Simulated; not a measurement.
# OsAs6K, PBE0: a self-consistent calculation at fixed positions

Program: an electronic-structure code (development build), plane waves with its own PAW datasets. The cell is a known structure type with other elements put in, at an estimated volume. It was generated, and needn't be a real material.

## Input

Lengths are in Å, energies in eV and positions fractional. Keys for the starting density, mixing and convergence are left out.

```yaml
crystal:
  lattice:
    - [5.816089, 0.0, 0.0]
    - [-0.726935, 5.770479, 0.0]
    - [-0.726935, -0.824251, 5.711316]
  atoms:
    - { symbol: Os, position: [0.0, 0.0, 0.0] }
    - { symbol: As, position: [0.717, 0.789, 0.103] }
    - { symbol: As, position: [0.103, 0.717, 0.789] }
    - { symbol: As, position: [0.789, 0.103, 0.717] }
    - { symbol: As, position: [0.283, 0.211, 0.897] }
    - { symbol: As, position: [0.897, 0.283, 0.211] }
    - { symbol: As, position: [0.211, 0.897, 0.283] }
    - { symbol: K, position: [0.5, 0.5, 0.5] }
kpoints:
  mp_grid: { grid: [2, 2, 2], shift: [0, 0, 0] }
magnetization:
  spin_polarized: false
scf:
  occupations: { method: fermi_dirac }
hamiltonian:
  pseudopotentials: { kind: paw }
  xc: pbe0
basis:
  ecutwfc: 420
```

## Result

The hybrid ran on the mesh above. Its free energy and density were then corrected to a 3×3×3 mesh, by adding the change that a PBE run showed between the two meshes.

- Free energy: -42054.2908 eV per cell, -5256.7863 eV per atom (its zero depends on the PAW datasets)
- Valence electrons: 115
- k-points at the start of the run: 4
- Spin: not polarised

Electrons near each atom are the smooth valence density's integral over a sphere (radii in Å: Os 1.40, As 1.40, K 1.40). The spheres may overlap, only waves up to 11 Å⁻¹ are summed, and the values aren't ionic charges.

| Atom | Electrons |
|---|---|
| Os 1 | 17.02 |
| As 2 | 14.25 |
| As 3 | 14.25 |
| As 4 | 14.25 |
| As 5 | 14.25 |
| As 6 | 14.25 |
| As 7 | 14.25 |
| K 8 | 7.87 |

Long-wave Fourier components of the smooth valence density, as its integral over the cell times exp(-iG·r), in electrons:

| h k l | d, Å | Re | Im |
|---|---|---|---|
| 0 0 1 | 5.711 | 28.1 | 0.00 |
| 0 1 0 | 5.711 | 28.1 | 0.00 |
| 1 0 0 | 5.711 | 28.1 | 0.00 |
| 0 1 -1 | 4.362 | 12.6 | 0.00 |
| 1 0 -1 | 4.362 | 12.6 | 0.00 |
| 1 -1 0 | 4.362 | 12.6 | 0.00 |
| 0 1 1 | 3.778 | 21.9 | 0.00 |
| 1 0 1 | 3.778 | 21.9 | 0.00 |
| 1 1 0 | 3.778 | 21.9 | 0.00 |
| 1 -1 -1 | 3.467 | 18.3 | 0.00 |
| 1 1 -1 | 3.467 | 18.3 | 0.00 |
| 1 -1 1 | 3.467 | 18.3 | 0.00 |
| 1 1 1 | 2.908 | -41.5 | 0.00 |
| 0 0 2 | 2.856 | -15.9 | 0.00 |

This state isn't known to be the ground state.
